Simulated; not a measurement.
# Cs2Au2Te2, a composed functional: a self-consistent calculation at fixed positions

Program: an electronic-structure code (development build), plane waves with its own PAW datasets. The cell is strained, with displaced atoms. It was generated, and needn't be a real material.

## Input

Lengths are in Å, energies in eV and positions fractional. Keys for the starting density, mixing and convergence are left out.

```yaml
crystal:
  lattice:
    - [6.53047, 0.035543, -0.075156]
    - [0.030484, 5.232801, 0.012286]
    - [-0.086784, 0.016541, 7.018752]
  atoms:
    - { symbol: Cs, position: [0.286427, 0.555354, 0.704883] }
    - { symbol: Cs, position: [0.732498, 0.463136, 0.294604] }
    - { symbol: Au, position: [0.972563, 0.045279, 0.040502] }
    - { symbol: Au, position: [0.4652, 0.016766, 0.974794] }
    - { symbol: Te, position: [0.290887, 0.089694, 0.269923] }
    - { symbol: Te, position: [0.755346, 0.964779, 0.672048] }
kpoints:
  mp_grid: { grid: [3, 4, 3], shift: [0.0, 0.5, 0.5] }
magnetization:
  spin_polarized: false
scf:
  occupations: { method: fermi_dirac }
  lower_state_search: "off"
hamiltonian:
  pseudopotentials: { kind: paw }
  xc: { exchange: r2scan, correlation: pbesol }
basis:
  ecutwfc: 500
```

## Result

- Free energy: -51759.2955 eV per cell, -8626.5492 eV per atom (its zero depends on the PAW datasets)
- Energy extrapolated to zero smearing: -51759.2954 eV per cell
- Valence electrons: 88
- k-points at the start of the run: 18
- Spin: not polarised

Electrons near each atom are the smooth valence density's integral over a sphere (radii in Å: Cs 1.40, Au 1.40, Te 1.40). The spheres may overlap, only waves up to 11 Å⁻¹ are summed, and the values aren't ionic charges.

| Atom | Electrons |
|---|---|
| Cs 1 | 6.69 |
| Cs 2 | 6.71 |
| Au 3 | 17.78 |
| Au 4 | 17.93 |
| Te 5 | 14.29 |
| Te 6 | 14.08 |

Long-wave Fourier components of the smooth valence density, as the integral over the cell of the density times exp(-iG·r), in electrons:

| h k l | d, Å | Re | Im |
|---|---|---|---|
| 0 0 1 | 7.017 | 21.3 | -3.16 |
| 1 0 0 | 6.529 | -5.24 | -0.10 |
| 0 1 0 | 5.232 | 44.0 | -9.67 |
| 1 0 -1 | 4.838 | 12.4 | -1.97 |
| 1 0 1 | 4.724 | -11.2 | -8.51 |
| 0 1 1 | 4.205 | 11.8 | -6.93 |
| 0 1 -1 | 4.185 | 36.0 | -5.33 |
| 1 1 0 | 4.106 | -6.55 | -0.24 |
| 1 -1 0 | 4.061 | 4.62 | 1.95 |
| 1 1 -1 | 3.561 | 24.1 | -8.23 |
| 1 -1 -1 | 3.543 | 22.3 | 3.71 |
| 1 1 1 | 3.527 | -22.6 | -5.54 |
| 0 0 2 | 3.509 | 1.17 | -8.68 |
| 1 -1 1 | 3.486 | -26.5 | -7.85 |

This state isn't known to be the ground state.
